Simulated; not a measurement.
# Sb2Co2O7, a composed functional: a self-consistent calculation at fixed positions

Program: an electronic-structure code (development build), plane waves with its own PAW datasets. The cell is a known structure type with other elements put in, at an estimated volume. It was generated, and needn't be a real material.

## Input

Lengths are in Å, energies in eV and positions fractional. Keys for the starting density, mixing and convergence are left out.

```yaml
crystal:
  lattice:
    - [3.49955427, 4.54271697, 0.0]
    - [3.49955427, -4.54271697, 0.0]
    - [1.09699501, 0.0, -4.85864954]
  atoms:
    - { symbol: Sb, position: [0.77188, 0.77188, 0.4066] }
    - { symbol: Sb, position: [0.22812, 0.22812, 0.5934] }
    - { symbol: Co, position: [0.69269, 0.30731, 0.0] }
    - { symbol: Co, position: [0.30731, 0.69269, 0.0] }
    - { symbol: O, position: [0.6069, 0.6069, 0.7208] }
    - { symbol: O, position: [0.3931, 0.3931, 0.2792] }
    - { symbol: O, position: [0.0, 0.0, 0.5] }
    - { symbol: O, position: [0.6086, 0.926, 0.2164] }
    - { symbol: O, position: [0.074, 0.3914, 0.7836] }
    - { symbol: O, position: [0.3914, 0.074, 0.7836] }
    - { symbol: O, position: [0.926, 0.6086, 0.2164] }
kpoints:
  mp_grid: { grid: [4, 4, 4], shift: [0.0, 0.0, 0.5] }
magnetization:
  spin_polarized: false
scf:
  occupations: { method: fermi_dirac }
  lower_state_search: "off"
hamiltonian:
  pseudopotentials: { kind: paw }
  xc: { exchange: { b88: 0.73, slater: 0.27 }, correlation: vwn5 }
basis:
  ecutwfc: 420
```

## Result

- Free energy: -27258.4559 eV per cell, -2478.0414 eV per atom (its zero depends on the PAW datasets)
- Energy extrapolated to zero smearing: -27258.2600 eV per cell
- Valence electrons: 106
- k-points at the start of the run: 20
- Spin: not polarised

Electrons near each atom are the smooth valence density's integral over a sphere (radii in Å: Sb 1.40, Co 1.39, O 0.95). The spheres may overlap, only waves up to 11 Å⁻¹ are summed, and the values aren't ionic charges.

| Atom | Electrons |
|---|---|
| Sb 1 | 15.49 |
| Sb 2 | 15.49 |
| Co 3 | 15.92 |
| Co 4 | 15.92 |
| O 5 | 5.84 |
| O 6 | 5.84 |
| O 7 | 6.08 |
| O 8 | 5.81 |
| O 9 | 5.81 |
| O 10 | 5.81 |
| O 11 | 5.81 |

Long-wave Fourier components of the smooth valence density, as its integral over the cell times exp(-iG·r), in electrons:

| h k l | d, Å | Re | Im |
|---|---|---|---|
| 0 1 0 | 5.458 | -9.23 | 0.00 |
| 1 0 0 | 5.458 | -9.23 | 0.00 |
| 0 0 1 | 4.859 | 7.46 | 0.00 |
| 1 -1 0 | 4.543 | 7.80 | 0.00 |
| 0 1 1 | 3.995 | 0.42 | 0.00 |
| 1 0 1 | 3.995 | 0.42 | 0.00 |
| 1 1 0 | 3.414 | -3.99 | 0.00 |
| 0 1 -1 | 3.348 | -29.2 | 0.00 |
| 1 0 -1 | 3.348 | -29.2 | 0.00 |
| 1 -1 1 | 3.318 | -43.4 | 0.00 |
| 1 -1 -1 | 3.318 | -43.4 | 0.00 |
| 1 1 1 | 3.137 | 46.5 | 0.00 |
| 1 -2 0 | 2.768 | 19.2 | 0.00 |
| 2 -1 0 | 2.768 | 19.2 | 0.00 |

This state isn't known to be the ground state.
